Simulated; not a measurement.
# Pt2Cl, r2SCAN: a self-consistent calculation at fixed positions

Program: an electronic-structure code (development build), plane waves with its own PAW datasets. The cell is a known structure type with other elements put in, at an estimated volume. It was generated, and needn't be a real material.

## Input

Lengths are in Å, energies in eV and positions fractional. Keys for the starting density, mixing and convergence are left out.

```yaml
crystal:
  lattice:
    - [0.0, 3.207627, 3.207627]
    - [3.207627, 0.0, 3.207627]
    - [3.207627, 3.207627, 0.0]
  atoms:
    - { symbol: Pt, position: [0.25, 0.25, 0.25] }
    - { symbol: Pt, position: [0.75, 0.75, 0.75] }
    - { symbol: Cl, position: [0.0, 0.0, 0.0] }
kpoints:
  mp_grid: { grid: [5, 5, 5], shift: [0.0, 0.0, 0.0] }
magnetization:
  spin_polarized: false
scf:
  occupations: { method: fermi_dirac }
  lower_state_search: "off"
hamiltonian:
  pseudopotentials: { kind: paw }
  xc: r2scan
basis:
  ecutwfc: 500
```

## Result

- Free energy: -26153.0639 eV per cell, -8717.6880 eV per atom (its zero depends on the PAW datasets)
- Energy extrapolated to zero smearing: -26152.9572 eV per cell
- Valence electrons: 43
- k-points at the start of the run: 10
- Spin: not polarised

Electrons near each atom are the smooth valence density's integral over a sphere (radii in Å: Pt 1.40, Cl 1.28). The spheres may overlap, only waves up to 11 Å⁻¹ are summed, and the values aren't ionic charges.

| Atom | Electrons |
|---|---|
| Pt 1 | 16.60 |
| Pt 2 | 16.60 |
| Cl 3 | 6.12 |

Long-wave Fourier components of the smooth valence density, as its integral over the cell times exp(-iG·r), in electrons:

| h k l | d, Å | Re | Im |
|---|---|---|---|
| 0 0 1 | 3.704 | 4.29 | 0.00 |
| 0 1 0 | 3.704 | 4.29 | 0.00 |
| 1 0 0 | 3.704 | 4.29 | 0.00 |
| 1 1 1 | 3.704 | 4.29 | 0.00 |
| 0 1 1 | 3.208 | -19.3 | 0.00 |
| 1 0 1 | 3.208 | -19.3 | 0.00 |
| 1 1 0 | 3.208 | -19.3 | 0.00 |
| 0 1 -1 | 2.268 | 17.8 | 0.00 |
| 1 0 -1 | 2.268 | 17.8 | 0.00 |
| 1 1 2 | 2.268 | 17.8 | 0.00 |
| 1 2 1 | 2.268 | 17.8 | 0.00 |
| 1 -1 0 | 2.268 | 17.8 | 0.00 |
| 2 1 1 | 2.268 | 17.8 | 0.00 |
| 0 1 2 | 1.934 | 1.19 | 0.00 |

This state isn't known to be the ground state.
